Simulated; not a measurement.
# Sb4Be3INa4, PBE: a self-consistent calculation at fixed positions

Program: an electronic-structure code (development build), plane waves with its own PAW datasets. The cell is a crystal's, with a point defect. It was generated, and needn't be a real material.

## Input

Lengths are in Å, energies in eV and positions fractional. Keys for the starting density, mixing and convergence are left out.

```yaml
crystal:
  lattice:
    - [6.59482, 3.752088, 0.097478]
    - [-2.216985, 3.784498, -0.025023]
    - [4.543656, -0.001655, 10.007487]
  atoms:
    - { symbol: Sb, position: [0.052907, 0.641656, 0.250375] }
    - { symbol: Sb, position: [0.550939, 0.112411, 0.250862] }
    - { symbol: Sb, position: [0.458364, 0.893959, 0.75487] }
    - { symbol: Sb, position: [0.955441, 0.389655, 0.748462] }
    - { symbol: Be, position: [0.293973, 0.365688, 0.752836] }
    - { symbol: I, position: [0.788501, 0.884448, 0.748877] }
    - { symbol: Be, position: [0.209623, 0.134669, 0.247594] }
    - { symbol: Be, position: [0.713532, 0.635527, 0.244733] }
    - { symbol: Na, position: [0.995534, 0.004066, 0.001004] }
    - { symbol: Na, position: [0.497661, 0.497585, 0.004004] }
    - { symbol: Na, position: [0.252687, 0.74769, 0.509349] }
    - { symbol: Na, position: [0.752358, 0.255144, 0.507426] }
kpoints:
  mp_grid: { grid: [3, 4, 2], shift: [0.0, 0.5, 0.5] }
magnetization:
  spin_polarized: false
scf:
  occupations: { method: fermi_dirac, width: 0.0866 }
  lower_state_search: "off"
hamiltonian:
  pseudopotentials: { kind: paw }
  xc: pbe
basis:
  ecutwfc: 420
```

## Result

- Free energy: -39671.0227 eV per cell, -3305.9186 eV per atom (its zero depends on the PAW datasets)
- Energy extrapolated to zero smearing: -39670.9726 eV per cell
- Valence electrons: 119
- k-points at the start of the run: 12
- Spin: not polarised

Electrons near each atom are the smooth valence density's integral over a sphere (radii in Å: Sb 1.40, Be 1.31, I 1.40, Na 1.40). The spheres may overlap, only waves up to 11 Å⁻¹ are summed, and the values aren't ionic charges.

| Atom | Electrons |
|---|---|
| Sb 1 | 13.17 |
| Sb 2 | 13.17 |
| Sb 3 | 13.34 |
| Sb 4 | 13.41 |
| Be 5 | 1.57 |
| I 6 | 15.49 |
| Be 7 | 1.58 |
| Be 8 | 1.57 |
| Na 9 | 8.16 |
| Na 10 | 8.17 |
| Na 11 | 8.16 |
| Na 12 | 8.16 |

Long-wave Fourier components of the smooth valence density, as its integral over the cell times exp(-iG·r), in electrons:

| h k l | d, Å | Re | Im |
|---|---|---|---|
| 0 0 1 | 9.943 | 0.22 | 14.8 |
| 1 0 1 | 7.148 | -13.9 | 3.17 |
| 1 0 0 | 7.028 | 3.10 | 13.3 |
| 1 0 2 | 5.056 | -2.55 | -12.8 |
| 0 0 2 | 4.972 | -35.0 | -1.71 |
| 1 0 -1 | 4.930 | 11.8 | -3.15 |
| 0 1 -1 | 4.293 | 6.66 | -7.72 |
| 0 1 0 | 4.273 | 10.2 | 8.60 |
| 1 -1 1 | 3.817 | 2.63 | 7.85 |
| 2 0 1 | 3.792 | -1.71 | -9.23 |
| 1 1 0 | 3.776 | 0.36 | 11.5 |
| 0 1 -2 | 3.676 | -9.90 | -9.45 |
| 0 1 1 | 3.639 | -5.12 | 7.03 |
| 1 -1 2 | 3.591 | 25.3 | -4.16 |

This state isn't known to be the ground state.
